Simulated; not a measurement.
# TbBi, PBE: a self-consistent calculation at fixed positions

Program: an electronic-structure code (development build), plane waves with its own PAW datasets. The cell is disordered. It was generated, and needn't be a real material.

## Input

Lengths are in Å, energies in eV and positions fractional. Keys for the starting density, mixing and convergence are left out.

```yaml
crystal:
  lattice:
    - [4.199924, 0.149943, 0.178446]
    - [1.176712, 4.353895, 0.002198]
    - [-0.175156, -0.198663, 3.865873]
  atoms:
    - { symbol: Tb, position: [0.723342, 0.99356, 0.005942] }
    - { symbol: Bi, position: [0.340875, 0.617312, 0.483514] }
kpoints:
  mp_grid: { grid: [5, 4, 5], shift: [0.5, 0.5, 0.0] }
magnetization:
  spin_polarized: false
scf:
  occupations: { method: fermi_dirac }
  lower_state_search: "off"
hamiltonian:
  pseudopotentials: { kind: paw }
  xc: pbe
basis:
  ecutwfc: 420
```

## Result

- Free energy: -22336.6479 eV per cell, -11168.3240 eV per atom (its zero depends on the PAW datasets)
- Energy extrapolated to zero smearing: -22336.2136 eV per cell
- Valence electrons: 34
- k-points at the start of the run: 50
- Spin: not polarised

Electrons near each atom are the smooth valence density's integral over a sphere (radii in Å: Tb 1.40, Bi 1.40). The spheres may overlap, only waves up to 11 Å⁻¹ are summed, and the values aren't ionic charges.

| Atom | Electrons |
|---|---|
| Tb 1 | 16.80 |
| Bi 2 | 12.95 |

Long-wave Fourier components of the smooth valence density, as its integral over the cell times exp(-iG·r), in electrons:

| h k l | d, Å | Re | Im |
|---|---|---|---|
| 0 1 0 | 4.301 | 6.45 | 7.86 |
| 1 0 0 | 4.019 | -7.92 | 5.10 |
| 0 0 1 | 3.867 | 3.63 | -1.56 |
| 1 1 0 | 3.496 | 6.20 | 15.1 |
| 0 1 -1 | 2.969 | 16.7 | -4.88 |
| 1 0 1 | 2.806 | 1.82 | 17.5 |
| 0 1 1 | 2.791 | 16.8 | -4.19 |
| 1 0 -1 | 2.768 | 2.20 | 16.3 |
| 1 1 -1 | 2.644 | -9.21 | 9.21 |
| 1 -1 0 | 2.581 | -2.38 | 16.6 |
| 1 1 1 | 2.545 | -7.65 | 7.80 |
| 1 -1 1 | 2.194 | 0.53 | 3.88 |
| 1 2 0 | 2.183 | -6.62 | 10.8 |
| 0 2 0 | 2.151 | 8.95 | -4.09 |

This state isn't known to be the ground state.
